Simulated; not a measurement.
# FeZrF6, LDA: a self-consistent calculation at fixed positions

Program: an electronic-structure code (development build), plane waves with its own PAW datasets. The cell is a known structure type with other elements put in, at an estimated volume. It was generated, and needn't be a real material.

## Input

Lengths are in Å, energies in eV and positions fractional. Keys for the starting density, mixing and convergence are left out.

```yaml
crystal:
  lattice:
    - [0.0, 3.99341069, 3.99341069]
    - [3.99341069, 0.0, 3.99341069]
    - [3.99341069, 3.99341069, 0.0]
  atoms:
    - { symbol: Fe, position: [0.0, 0.0, 0.0] }
    - { symbol: Zr, position: [0.5, 0.5, 0.5] }
    - { symbol: F, position: [0.748, 0.252, 0.252] }
    - { symbol: F, position: [0.252, 0.748, 0.252] }
    - { symbol: F, position: [0.252, 0.748, 0.748] }
    - { symbol: F, position: [0.748, 0.252, 0.748] }
    - { symbol: F, position: [0.252, 0.252, 0.748] }
    - { symbol: F, position: [0.748, 0.748, 0.252] }
kpoints:
  mp_grid: { grid: [4, 4, 4], shift: [0.0, 0.0, 0.0] }
magnetization:
  spin_polarized: false
scf:
  occupations: { method: fermi_dirac }
  lower_state_search: "off"
hamiltonian:
  pseudopotentials: { kind: paw }
  xc: lda
basis:
  ecutwfc: 420
```

## Result

- Free energy: -13265.4810 eV per cell, -1658.1851 eV per atom (its zero depends on the PAW datasets)
- Energy extrapolated to zero smearing: -13265.4111 eV per cell
- Valence electrons: 70
- k-points at the start of the run: 8
- Spin: not polarised

Electrons near each atom are the smooth valence density's integral over a sphere (radii in Å: Fe 1.40, Zr 1.40, F 0.96). The spheres may overlap, only waves up to 11 Å⁻¹ are summed, and the values aren't ionic charges.

| Atom | Electrons |
|---|---|
| Fe 1 | 15.78 |
| Zr 2 | 10.72 |
| F 3 | 6.72 |
| F 4 | 6.72 |
| F 5 | 6.72 |
| F 6 | 6.72 |
| F 7 | 6.72 |
| F 8 | 6.72 |

Long-wave Fourier components of the smooth valence density, as its integral over the cell times exp(-iG·r), in electrons:

| h k l | d, Å | Re | Im |
|---|---|---|---|
| 0 0 1 | 4.611 | 4.71 | 0.00 |
| 0 1 0 | 4.611 | 4.71 | 0.00 |
| 1 0 0 | 4.611 | 4.71 | 0.00 |
| 1 1 1 | 4.611 | 4.71 | 0.00 |
| 0 1 1 | 3.993 | 32.5 | 0.00 |
| 1 0 1 | 3.993 | 32.5 | 0.00 |
| 1 1 0 | 3.993 | 32.5 | 0.00 |
| 1 1 2 | 2.824 | 5.82 | 0.00 |
| 1 2 1 | 2.824 | 5.82 | 0.00 |
| 1 -1 0 | 2.824 | 5.82 | 0.00 |
| 2 1 1 | 2.824 | 5.82 | 0.00 |
| 0 1 -1 | 2.824 | 5.82 | 0.00 |
| 1 0 -1 | 2.824 | 5.82 | 0.00 |
| 0 1 2 | 2.408 | 5.57 | 0.00 |

This state isn't known to be the ground state.
